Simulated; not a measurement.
# Pd2F4, r2SCAN: a self-consistent calculation at fixed positions

Program: an electronic-structure code (development build), plane waves with its own PAW datasets. The cell is a known structure type with other elements put in, at an estimated volume. It was generated, and needn't be a real material.

## Input

Lengths are in Å, energies in eV and positions fractional. Keys for the starting density, mixing and convergence are left out.

```yaml
crystal:
  lattice:
    - [5.17812417, 0.0, 0.0]
    - [0.0, 5.17812417, 0.0]
    - [0.0, 0.0, 3.4038486]
  atoms:
    - { symbol: Pd, position: [0.0, 0.0, 0.0], spin: 2.0 }
    - { symbol: Pd, position: [0.5, 0.5, 0.5], spin: 2.0 }
    - { symbol: F, position: [0.304, 0.304, 0.0] }
    - { symbol: F, position: [0.696, 0.696, 0.0] }
    - { symbol: F, position: [0.804, 0.196, 0.5] }
    - { symbol: F, position: [0.196, 0.804, 0.5] }
kpoints:
  mp_grid: { grid: [4, 4, 5], shift: [0.5, 0.5, 0.5] }
magnetization:
  spin_polarized: true
scf:
  occupations: { method: fermi_dirac }
hamiltonian:
  pseudopotentials: { kind: paw }
  xc: r2scan
basis:
  ecutwfc: 500
```

## Result

- Free energy: -17207.2243 eV per cell, -2867.8707 eV per atom (its zero depends on the PAW datasets)
- Energy extrapolated to zero smearing: -17207.2242 eV per cell
- Valence electrons: 64
- k-points at the start of the run: 40 (the crystal's symmetry wasn't imposed)
- Spin: collinear
- Total spin moment of the cell: about 0.0 μB

Electrons near each atom are the smooth valence density's integral over a sphere (radii in Å: Pd 1.40, F 0.96). The spheres may overlap, only waves up to 11 Å⁻¹ are summed, and the values aren't ionic charges. The spin moments are the program's own, from other spheres that don't overlap.

| Atom | Electrons | Spin moment, μB |
|---|---|---|
| Pd 1 | 16.74 | -1.38 |
| Pd 2 | 16.74 | 1.38 |
| F 3 | 6.68 | 0.07 |
| F 4 | 6.68 | 0.07 |
| F 5 | 6.68 | -0.07 |
| F 6 | 6.68 | -0.07 |

Long-wave Fourier components of the smooth valence density, as its integral over the cell times exp(-iG·r), in electrons:

| h k l | d, Å | Re | Im |
|---|---|---|---|
| 1 1 0 | 3.662 | 28.6 | 0.00 |
| 1 -1 0 | 3.662 | 28.6 | 0.00 |
| 0 1 1 | 2.844 | 15.0 | 0.00 |
| 0 1 -1 | 2.844 | 15.0 | 0.00 |
| 1 0 1 | 2.844 | 15.0 | 0.00 |
| 1 0 -1 | 2.844 | 15.0 | 0.00 |
| 0 2 0 | 2.589 | 4.80 | 0.00 |
| 2 0 0 | 2.589 | 4.80 | 0.00 |
| 1 1 1 | 2.493 | -17.3 | 0.00 |
| 1 1 -1 | 2.493 | -17.3 | 0.00 |
| 1 -1 1 | 2.493 | 17.3 | 0.00 |
| 1 -1 -1 | 2.493 | 17.3 | 0.00 |
| 1 2 0 | 2.316 | 10.9 | 0.00 |
| 1 -2 0 | 2.316 | -10.9 | 0.00 |

This state isn't known to be the ground state.
